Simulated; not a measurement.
# Tl2Cl6NaW, PBE: a self-consistent calculation at fixed positions

Program: an electronic-structure code (development build), plane waves with its own PAW datasets. The cell is a known structure type with other elements put in, at an estimated volume. It was generated, and needn't be a real material.

## Input

Lengths are in Å, energies in eV and positions fractional. Keys for the starting density, mixing and convergence are left out.

```yaml
crystal:
  lattice:
    - [0.0, 5.032756, 5.032756]
    - [5.032756, 0.0, 5.032756]
    - [5.032756, 5.032756, 0.0]
  atoms:
    - { symbol: Tl, position: [0.25, 0.25, 0.25] }
    - { symbol: Tl, position: [0.75, 0.75, 0.75] }
    - { symbol: Cl, position: [0.765, 0.235, 0.235] }
    - { symbol: Cl, position: [0.235, 0.765, 0.235] }
    - { symbol: Cl, position: [0.235, 0.765, 0.765] }
    - { symbol: Cl, position: [0.765, 0.235, 0.765] }
    - { symbol: Cl, position: [0.235, 0.235, 0.765] }
    - { symbol: Cl, position: [0.765, 0.765, 0.235] }
    - { symbol: Na, position: [0.5, 0.5, 0.5] }
    - { symbol: W, position: [0.0, 0.0, 0.0] }
kpoints:
  mp_grid: { grid: [3, 3, 3], shift: [0.0, 0.0, 0.0] }
magnetization:
  spin_polarized: false
scf:
  occupations: { method: fermi_dirac }
  lower_state_search: "off"
hamiltonian:
  pseudopotentials: { kind: paw }
  xc: pbe
basis:
  ecutwfc: 420
```

## Result

- Free energy: -41245.8164 eV per cell, -4124.5816 eV per atom (its zero depends on the PAW datasets)
- Energy extrapolated to zero smearing: -41245.6723 eV per cell
- Valence electrons: 91
- k-points at the start of the run: 4
- Spin: not polarised

Electrons near each atom are the smooth valence density's integral over a sphere (radii in Å: Tl 1.40, Cl 1.28, Na 1.40, W 1.40). The spheres may overlap, only waves up to 11 Å⁻¹ are summed, and the values aren't ionic charges.

| Atom | Electrons |
|---|---|
| Tl 1 | 11.08 |
| Tl 2 | 11.08 |
| Cl 3 | 6.29 |
| Cl 4 | 6.29 |
| Cl 5 | 6.29 |
| Cl 6 | 6.29 |
| Cl 7 | 6.29 |
| Cl 8 | 6.29 |
| Na 9 | 8.35 |
| W 10 | 12.59 |

Long-wave Fourier components of the smooth valence density, as its integral over the cell times exp(-iG·r), in electrons:

| h k l | d, Å | Re | Im |
|---|---|---|---|
| 0 0 1 | 5.811 | 6.77 | 0.00 |
| 0 1 0 | 5.811 | 6.77 | 0.00 |
| 1 0 0 | 5.811 | 6.77 | 0.00 |
| 1 1 1 | 5.811 | 6.77 | 0.00 |
| 0 1 1 | 5.033 | 9.78 | 0.00 |
| 1 0 1 | 5.033 | 9.78 | 0.00 |
| 1 1 0 | 5.033 | 9.78 | 0.00 |
| 0 1 -1 | 3.559 | 23.4 | 0.00 |
| 1 0 -1 | 3.559 | 23.4 | 0.00 |
| 1 1 2 | 3.559 | 23.4 | 0.00 |
| 1 2 1 | 3.559 | 23.4 | 0.00 |
| 1 -1 0 | 3.559 | 23.4 | 0.00 |
| 2 1 1 | 3.559 | 23.4 | 0.00 |
| 0 1 2 | 3.035 | 0.09 | 0.00 |

This state isn't known to be the ground state.
